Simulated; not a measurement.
# ThAs, PBE: a self-consistent calculation at fixed positions

Program: an electronic-structure code (development build), plane waves with its own PAW datasets. The cell is a known structure type with other elements put in, at an estimated volume. It was generated, and needn't be a real material.

## Input

Lengths are in Å, energies in eV and positions fractional. Keys for the starting density, mixing and convergence are left out.

```yaml
crystal:
  lattice:
    - [0.0, 3.020363, 3.020363]
    - [3.020363, 0.0, 3.020363]
    - [3.020363, 3.020363, 0.0]
  atoms:
    - { symbol: Th, position: [0.0, 0.0, 0.0] }
    - { symbol: As, position: [0.5, 0.5, 0.5] }
kpoints:
  mp_grid: { grid: [5, 5, 5], shift: [0.0, 0.0, 0.0] }
magnetization:
  spin_polarized: false
scf:
  occupations: { method: fermi_dirac }
  lower_state_search: "off"
hamiltonian:
  pseudopotentials: { kind: paw }
  xc: pbe
basis:
  ecutwfc: 420
```

## Result

- Free energy: -18092.6348 eV per cell, -9046.3174 eV per atom (its zero depends on the PAW datasets)
- Energy extrapolated to zero smearing: -18092.6136 eV per cell
- Valence electrons: 27
- k-points at the start of the run: 10
- Spin: not polarised

Electrons near each atom are the smooth valence density's integral over a sphere (radii in Å: Th 1.40, As 1.40). The spheres may overlap, only waves up to 11 Å⁻¹ are summed, and the values aren't ionic charges.

| Atom | Electrons |
|---|---|
| Th 1 | 8.50 |
| As 2 | 14.29 |

Long-wave Fourier components of the smooth valence density, as its integral over the cell times exp(-iG·r), in electrons:

| h k l | d, Å | Re | Im |
|---|---|---|---|
| 0 0 1 | 3.488 | -6.12 | 0.00 |
| 0 1 0 | 3.488 | -6.12 | 0.00 |
| 1 0 0 | 3.488 | -6.12 | 0.00 |
| 1 1 1 | 3.488 | -6.12 | 0.00 |
| 0 1 1 | 3.020 | 14.0 | 0.00 |
| 1 0 1 | 3.020 | 14.0 | 0.00 |
| 1 1 0 | 3.020 | 14.0 | 0.00 |
| 0 1 -1 | 2.136 | 9.04 | 0.00 |
| 1 0 -1 | 2.136 | 9.04 | 0.00 |
| 1 1 2 | 2.136 | 9.04 | 0.00 |
| 1 2 1 | 2.136 | 9.04 | 0.00 |
| 1 -1 0 | 2.136 | 9.04 | 0.00 |
| 2 1 1 | 2.136 | 9.04 | 0.00 |
| 0 1 2 | 1.821 | -5.80 | 0.00 |

This state isn't known to be the ground state.
